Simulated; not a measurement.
# Ca4Cd2As4, a composed functional: a self-consistent calculation at fixed positions

Program: an electronic-structure code (development build), plane waves with its own PAW datasets. The cell is strained, with displaced atoms. It was generated, and needn't be a real material.

## Input

Lengths are in Å, energies in eV and positions fractional. Keys for the starting density, mixing and convergence are left out.

```yaml
crystal:
  lattice:
    - [4.542471, -0.052779, 0.093668]
    - [2.372154, -8.435418, 0.134147]
    - [-0.154985, 0.075555, -7.266193]
  atoms:
    - { symbol: Ca, position: [0.351761, 0.365952, 0.447099] }
    - { symbol: Ca, position: [0.711231, 0.593556, 0.908659] }
    - { symbol: Ca, position: [0.460988, 0.068274, 0.808713] }
    - { symbol: Ca, position: [0.549957, 0.932052, 0.311704] }
    - { symbol: Cd, position: [0.090853, 0.772741, 0.601887] }
    - { symbol: Cd, position: [0.896642, 0.181787, 0.099267] }
    - { symbol: As, position: [0.093989, 0.848893, 0.971021] }
    - { symbol: As, position: [0.892401, 0.162774, 0.472928] }
    - { symbol: As, position: [0.288235, 0.356971, 0.026535] }
    - { symbol: As, position: [0.736851, 0.65762, 0.47677] }
kpoints:
  mp_grid: { grid: [4, 2, 3], shift: [0.5, 0.5, 0.0] }
magnetization:
  spin_polarized: false
scf:
  occupations: { method: fermi_dirac }
  lower_state_search: "off"
hamiltonian:
  pseudopotentials: { kind: paw }
  xc: { exchange: rpbe, correlation: lda }
basis:
  ecutwfc: 420
```

## Result

- Free energy: -43608.0254 eV per cell, -4360.8025 eV per atom (its zero depends on the PAW datasets)
- Energy extrapolated to zero smearing: -43608.0252 eV per cell
- Valence electrons: 140
- k-points at the start of the run: 12
- Spin: not polarised

Electrons near each atom are the smooth valence density's integral over a sphere (radii in Å: Ca 1.40, Cd 1.40, As 1.40). The spheres may overlap, only waves up to 11 Å⁻¹ are summed, and the values aren't ionic charges.

| Atom | Electrons |
|---|---|
| Ca 1 | 8.48 |
| Ca 2 | 8.35 |
| Ca 3 | 8.42 |
| Ca 4 | 8.49 |
| Cd 5 | 18.93 |
| Cd 6 | 18.78 |
| As 7 | 14.08 |
| As 8 | 14.18 |
| As 9 | 14.14 |
| As 10 | 14.33 |

Long-wave Fourier components of the smooth valence density, as its integral over the cell times exp(-iG·r), in electrons:

| h k l | d, Å | Re | Im |
|---|---|---|---|
| 0 1 0 | 8.406 | 12.5 | -0.07 |
| 0 0 1 | 7.260 | -0.98 | -2.05 |
| 0 1 -1 | 5.550 | 24.9 | -17.5 |
| 0 1 1 | 5.441 | -18.7 | -21.1 |
| 1 1 0 | 4.407 | 12.8 | 7.75 |
| 1 0 0 | 4.357 | 22.9 | 3.90 |
| 0 2 0 | 4.203 | -32.0 | -5.71 |
| 1 1 -1 | 3.846 | 12.8 | -1.68 |
| 1 0 -1 | 3.794 | -9.97 | -14.8 |
| 1 1 1 | 3.693 | -3.89 | -1.68 |
| 1 0 1 | 3.680 | 11.4 | -11.3 |
| 0 2 -1 | 3.670 | 7.96 | 14.6 |
| 0 0 2 | 3.630 | 50.6 | -2.43 |
| 0 2 1 | 3.606 | 11.5 | 14.5 |

This state isn't known to be the ground state.
